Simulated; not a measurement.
# C2SH2, PBE: a self-consistent calculation at fixed positions

Program: an electronic-structure code (development build), plane waves with its own PAW datasets. The system is an isolated atom, molecule or cluster in a periodic box.

## Input

Lengths are in Å, energies in eV and positions fractional. Keys for the starting density, mixing and convergence are left out.

```yaml
crystal:
  lattice:
    - [9.147339, 0.0, 0.0]
    - [0.0, 10.893449, 0.0]
    - [0.0, 0.0, 7.599937]
  atoms:
    - { symbol: C, position: [0.462192014, 0.520800647, 0.516566065] }
    - { symbol: C, position: [0.487827545, 0.40350052, 0.505500634] }
    - { symbol: S, position: [0.438121079, 0.664490345, 0.519093705] }
    - { symbol: H, position: [0.399554157, 0.335509655, 0.480906295] }
    - { symbol: H, position: [0.600445843, 0.379232866, 0.51091476] }
kpoints:
  mp_grid: { grid: [1, 1, 1], shift: [0.0, 0.0, 0.0] }
magnetization:
  spin_polarized: false
scf:
  occupations: { method: cold, width: 0.0405 }
  lower_state_search: "off"
hamiltonian:
  pseudopotentials: { kind: paw }
  xc: pbe
basis:
  ecutwfc: 420
```

## Result

- Free energy: -1434.0088 eV per cell, -286.8018 eV per atom (its zero depends on the PAW datasets)
- Energy extrapolated to zero smearing: -1434.0088 eV per cell
- Valence electrons: 16
- k-points at the start of the run: 1
- Spin: not polarised

Electrons near each atom are the smooth valence density's integral over a sphere (radii in Å: C 1.06, S 1.32, H 0.66). The spheres may overlap, only waves up to 11 Å⁻¹ are summed, and the values aren't ionic charges.

| Atom | Electrons |
|---|---|
| C 1 | 4.39 |
| C 2 | 4.66 |
| S 3 | 5.64 |
| H 4 | 0.81 |
| H 5 | 0.87 |

Long-wave Fourier components of the smooth valence density, as its integral over the cell times exp(-iG·r), in electrons:

| h k l | d, Å | Re | Im |
|---|---|---|---|
| 0 1 0 | 10.893 | -11.0 | 1.75 |
| 1 0 0 | 9.147 | -14.0 | -3.26 |
| 0 0 1 | 7.600 | -14.2 | 1.10 |
| 1 1 0 | 7.005 | 11.4 | 0.61 |
| 1 -1 0 | 7.005 | 8.28 | 3.35 |
| 0 1 1 | 6.233 | 9.38 | -2.07 |
| 0 1 -1 | 6.233 | 10.4 | -0.56 |
| 1 0 1 | 5.846 | 12.7 | 1.89 |
| 1 0 -1 | 5.846 | 12.3 | 3.81 |
| 0 2 0 | 5.447 | 1.88 | -0.22 |
| 1 1 1 | 5.151 | -9.86 | 0.18 |
| 1 1 -1 | 5.151 | -10.4 | -1.64 |
| 1 -1 1 | 5.151 | -8.07 | -2.34 |
| 1 -1 -1 | 5.151 | -6.91 | -3.18 |

This state isn't known to be the ground state.
